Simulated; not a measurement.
# HfC, a composed functional: a self-consistent calculation at fixed positions

Program: an electronic-structure code (development build), plane waves with its own PAW datasets. The cell is a slab in vacuum. It was generated, and needn't be a real material.

## Input

Lengths are in Å, energies in eV and positions fractional. Keys for the starting density, mixing and convergence are left out.

```yaml
crystal:
  lattice:
    - [3.116311, 0.0, 0.0]
    - [1.525842, -2.765915, 0.0]
    - [0.0, 0.0, 18.22760137]
  atoms:
    - { symbol: Hf, position: [0.085334, 0.068909, 0.46632576] }
    - { symbol: C, position: [0.761101, 0.716877, 0.53367424] }
kpoints:
  mp_grid: { grid: [7, 6, 1], shift: [0.0, 0.5, 0.0] }
magnetization:
  spin_polarized: false
scf:
  occupations: { method: fermi_dirac }
  lower_state_search: "off"
hamiltonian:
  pseudopotentials: { kind: paw }
  xc: { exchange: r2scan, correlation: pbe }
efield:
  axis: 3
  dipole_correction: true
  amplitude: -0.118
basis:
  ecutwfc: 500
```

## Result

- Free energy: -15979.1779 eV per cell, -7989.5890 eV per atom (its zero depends on the PAW datasets)
- Energy extrapolated to zero smearing: -15979.1564 eV per cell
- Valence electrons: 30
- k-points at the start of the run: 21
- Spin: not polarised

Electrons near each atom are the smooth valence density's integral over a sphere (radii in Å: Hf 1.40, C 1.06). The spheres may overlap, only waves up to 11 Å⁻¹ are summed, and the values aren't ionic charges.

| Atom | Electrons |
|---|---|
| Hf 1 | 24.24 |
| C 2 | 3.60 |

Long-wave Fourier components of the smooth valence density, as its integral over the cell times exp(-iG·r), in electrons:

| h k l | d, Å | Re | Im |
|---|---|---|---|
| 0 0 1 | 18.228 | -28.9 | -4.49 |
| 0 0 2 | 9.114 | 25.9 | 8.44 |
| 0 0 3 | 6.076 | -21.5 | -11.5 |
| 0 0 4 | 4.557 | 16.4 | 13.5 |
| 0 0 5 | 3.646 | -11.1 | -14.6 |
| 0 0 6 | 3.038 | 6.09 | 14.6 |
| 0 1 0 | 2.766 | 14.4 | -4.76 |
| 0 1 1 | 2.735 | -15.8 | 1.46 |
| 0 1 -1 | 2.735 | -12.2 | 7.80 |
| 1 0 0 | 2.729 | 14.1 | -6.16 |
| 1 1 0 | 2.701 | 7.03 | -13.6 |
| 1 0 1 | 2.699 | -15.8 | 3.12 |
| 1 0 -1 | 2.699 | -11.6 | 8.86 |
| 1 1 1 | 2.672 | -9.54 | 10.9 |

This state isn't known to be the ground state.
